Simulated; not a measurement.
# Ir4Hf4Ge4, r2SCAN: a self-consistent calculation at fixed positions

Program: an electronic-structure code (development build), plane waves with its own PAW datasets. The cell is a known structure type with other elements put in, at an estimated volume. It was generated, and needn't be a real material.

## Input

Lengths are in Å, energies in eV and positions fractional. Keys for the starting density, mixing and convergence are left out.

```yaml
crystal:
  lattice:
    - [6.547739, 0.0, 0.0]
    - [0.0, 4.045908, 0.0]
    - [0.0, 0.0, 7.242963]
  atoms:
    - { symbol: Ir, position: [0.34306, 0.25, 0.436] }
    - { symbol: Ir, position: [0.15694, 0.75, 0.936] }
    - { symbol: Ir, position: [0.84306, 0.25, 0.064] }
    - { symbol: Ir, position: [0.65694, 0.75, 0.564] }
    - { symbol: Hf, position: [0.99364, 0.25, 0.68644] }
    - { symbol: Hf, position: [0.50636, 0.75, 0.18644] }
    - { symbol: Hf, position: [0.49364, 0.25, 0.81356] }
    - { symbol: Hf, position: [0.00636, 0.75, 0.31356] }
    - { symbol: Ge, position: [0.2053, 0.25, 0.1129] }
    - { symbol: Ge, position: [0.2947, 0.75, 0.6129] }
    - { symbol: Ge, position: [0.7053, 0.25, 0.3871] }
    - { symbol: Ge, position: [0.7947, 0.75, 0.8871] }
kpoints:
  mp_grid: { grid: [3, 5, 3], shift: [0.0, 0.0, 0.0] }
magnetization:
  spin_polarized: false
scf:
  occupations: { method: cold, width: 0.0369 }
  lower_state_search: "off"
hamiltonian:
  pseudopotentials: { kind: paw }
  xc: r2scan
basis:
  ecutwfc: 500
```

## Result

- Free energy: -127948.4888 eV per cell, -10662.3741 eV per atom (its zero depends on the PAW datasets)
- Energy extrapolated to zero smearing: -127948.4874 eV per cell
- Valence electrons: 228
- k-points at the start of the run: 12
- Spin: not polarised

Electrons near each atom are the smooth valence density's integral over a sphere (radii in Å: Ir 1.40, Hf 1.40, Ge 1.40). The spheres may overlap, only waves up to 11 Å⁻¹ are summed, and the values aren't ionic charges.

| Atom | Electrons |
|---|---|
| Ir 1 | 16.38 |
| Ir 2 | 16.38 |
| Ir 3 | 16.38 |
| Ir 4 | 16.38 |
| Hf 5 | 23.95 |
| Hf 6 | 23.95 |
| Hf 7 | 23.95 |
| Hf 8 | 23.95 |
| Ge 9 | 13.79 |
| Ge 10 | 13.79 |
| Ge 11 | 13.79 |
| Ge 12 | 13.79 |

Long-wave Fourier components of the smooth valence density, as its integral over the cell times exp(-iG·r), in electrons:

| h k l | d, Å | Re | Im |
|---|---|---|---|
| 1 0 1 | 4.857 | 3.92 | 0.00 |
| 1 0 -1 | 4.857 | 3.92 | 0.00 |
| 0 0 2 | 3.622 | -15.1 | 0.00 |
| 0 1 1 | 3.532 | 24.9 | 0.00 |
| 0 1 -1 | 3.532 | -24.9 | 0.00 |
| 2 0 0 | 3.274 | 21.7 | 0.00 |
| 1 0 2 | 3.169 | -10.6 | 0.00 |
| 1 0 -2 | 3.169 | 10.6 | 0.00 |
| 1 1 1 | 3.109 | 1.88 | 0.00 |
| 1 1 -1 | 3.109 | 1.88 | 0.00 |
| 1 -1 1 | 3.109 | -1.88 | 0.00 |
| 1 -1 -1 | 3.109 | -1.88 | 0.00 |
| 2 0 1 | 2.983 | -4.17 | 0.00 |
| 2 0 -1 | 2.983 | 4.17 | 0.00 |

This state isn't known to be the ground state.
